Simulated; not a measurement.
# Te2Tm2Lu7, a composed functional: a self-consistent calculation at fixed positions

Program: an electronic-structure code (development build), plane waves with its own PAW datasets. The cell is disordered. It was generated, and needn't be a real material.

## Input

Lengths are in Å, energies in eV and positions fractional. Keys for the starting density, mixing and convergence are left out.

```yaml
crystal:
  lattice:
    - [6.768925, 1.09381, -0.877306]
    - [0.838611, 6.772778, 0.392373]
    - [-0.735068, -0.19943, 7.080068]
  atoms:
    - { symbol: Te, position: [0.772833, 0.438841, 0.808504] }
    - { symbol: Tm, position: [0.346841, 0.900197, 0.941027] }
    - { symbol: Tm, position: [0.288169, 0.828947, 0.359106] }
    - { symbol: Te, position: [0.017025, 0.930572, 0.615422] }
    - { symbol: Lu, position: [0.482572, 0.33931, 0.992364] }
    - { symbol: Lu, position: [0.935652, 0.313171, 0.217567] }
    - { symbol: Lu, position: [0.723349, 0.936923, 0.264243] }
    - { symbol: Lu, position: [0.12655, 0.305913, 0.65649] }
    - { symbol: Lu, position: [0.455312, 0.340901, 0.426055] }
    - { symbol: Lu, position: [0.649252, 0.869412, 0.676363] }
    - { symbol: Lu, position: [0.01743, 0.68335, 0.01681] }
kpoints:
  mp_grid: { grid: [3, 3, 3], shift: [0.0, 0.0, 0.0] }
magnetization:
  spin_polarized: false
scf:
  occupations: { method: fermi_dirac, width: 0.0853 }
  lower_state_search: "off"
hamiltonian:
  pseudopotentials: { kind: paw }
  xc: { exchange: { rpw86: 0.7, slater: 0.3 }, correlation: pbe }
basis:
  ecutwfc: 420
```

## Result

- Free energy: -142430.1676 eV per cell, -12948.1971 eV per atom (its zero depends on the PAW datasets)
- Energy extrapolated to zero smearing: -142429.8129 eV per cell
- Valence electrons: 253
- k-points at the start of the run: 14
- Spin: not polarised

Electrons near each atom are the smooth valence density's integral over a sphere (radii in Å: Te 1.40, Tm 1.40, Lu 1.40). The spheres may overlap, only waves up to 11 Å⁻¹ are summed, and the values aren't ionic charges.

| Atom | Electrons |
|---|---|
| Te 1 | 14.36 |
| Tm 2 | 21.07 |
| Tm 3 | 21.02 |
| Te 4 | 14.37 |
| Lu 5 | 22.98 |
| Lu 6 | 22.91 |
| Lu 7 | 23.02 |
| Lu 8 | 23.03 |
| Lu 9 | 22.85 |
| Lu 10 | 23.07 |
| Lu 11 | 23.04 |

Long-wave Fourier components of the smooth valence density, as its integral over the cell times exp(-iG·r), in electrons:

| h k l | d, Å | Re | Im |
|---|---|---|---|
| 0 0 1 | 6.902 | 5.67 | -3.32 |
| 0 1 0 | 6.559 | 12.9 | -3.26 |
| 1 0 0 | 6.453 | -3.20 | -2.85 |
| 1 1 0 | 5.426 | -13.0 | 9.53 |
| 1 0 -1 | 5.424 | -0.34 | 2.74 |
| 0 1 1 | 4.969 | -23.0 | 6.80 |
| 1 1 -1 | 4.580 | -15.9 | 26.6 |
| 0 1 -1 | 4.566 | -15.7 | 14.3 |
| 1 0 1 | 4.225 | 7.31 | 4.50 |
| 1 -1 0 | 4.064 | -11.0 | -1.95 |
| 1 1 1 | 4.008 | 18.8 | -22.6 |
| 1 -1 -1 | 3.869 | -39.5 | -62.4 |
| 0 0 2 | 3.451 | -3.34 | 1.62 |
| 1 0 -2 | 3.411 | -48.4 | -0.22 |

This state isn't known to be the ground state.
